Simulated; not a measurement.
# Ni5Th, PBE: a self-consistent calculation at fixed positions

Program: an electronic-structure code (development build), plane waves with its own PAW datasets. The cell is strained, with displaced atoms. It was generated, and needn't be a real material.

## Input

Lengths are in Å, energies in eV and positions fractional. Keys for the starting density, mixing and convergence are left out.

```yaml
crystal:
  lattice:
    - [5.04992, 0.006487, -0.066806]
    - [-2.519342, 4.413884, -0.001654]
    - [-0.053902, -0.032661, 4.170637]
  atoms:
    - { symbol: Ni, position: [0.364056, 0.684185, 0.978737] }
    - { symbol: Ni, position: [0.629796, 0.337042, 0.996566] }
    - { symbol: Th, position: [0.019145, 0.036934, 0.003484] }
    - { symbol: Ni, position: [0.49397, 0.999146, 0.528398] }
    - { symbol: Ni, position: [0.523198, 0.516063, 0.47859] }
    - { symbol: Ni, position: [0.002856, 0.501409, 0.52113] }
kpoints:
  mp_grid: { grid: [4, 4, 4], shift: [0.0, 0.0, 0.5] }
magnetization:
  spin_polarized: false
scf:
  occupations: { method: fermi_dirac }
  lower_state_search: "off"
hamiltonian:
  pseudopotentials: { kind: paw }
  xc: pbe
basis:
  ecutwfc: 420
```

## Result

- Free energy: -42434.2292 eV per cell, -7072.3715 eV per atom (its zero depends on the PAW datasets)
- Energy extrapolated to zero smearing: -42434.1114 eV per cell
- Valence electrons: 102
- k-points at the start of the run: 32
- Spin: not polarised

Electrons near each atom are the smooth valence density's integral over a sphere (radii in Å: Ni 1.38, Th 1.40). The spheres may overlap, only waves up to 11 Å⁻¹ are summed, and the values aren't ionic charges.

| Atom | Electrons |
|---|---|
| Ni 1 | 17.77 |
| Ni 2 | 17.79 |
| Th 3 | 8.55 |
| Ni 4 | 17.73 |
| Ni 5 | 17.76 |
| Ni 6 | 17.65 |

Long-wave Fourier components of the smooth valence density, as the integral over the cell of the density times exp(-iG·r), in electrons:

| h k l | d, Å | Re | Im |
|---|---|---|---|
| 0 1 0 | 4.417 | -23.4 | 1.17 |
| 1 0 0 | 4.388 | -29.8 | 0.16 |
| 1 -1 0 | 4.379 | -19.8 | -1.24 |
| 0 0 1 | 4.169 | -8.59 | 4.97 |
| 1 0 -1 | 3.069 | -2.64 | -1.70 |
| 0 1 -1 | 3.056 | 6.17 | -3.24 |
| 1 -1 -1 | 3.042 | 9.37 | 7.48 |
| 0 1 1 | 3.008 | 3.48 | -0.24 |
| 1 -1 1 | 2.997 | 6.47 | -6.57 |
| 1 0 1 | 2.977 | 0.29 | -2.21 |
| 1 1 0 | 2.546 | 13.5 | -5.23 |
| 1 -2 0 | 2.541 | 14.3 | 3.57 |
| 2 -1 0 | 2.524 | 13.0 | 5.95 |
| 0 2 0 | 2.208 | 22.2 | -1.33 |

This state isn't known to be the ground state. Spin polarisation was switched off, and a magnetic state may lie much lower.
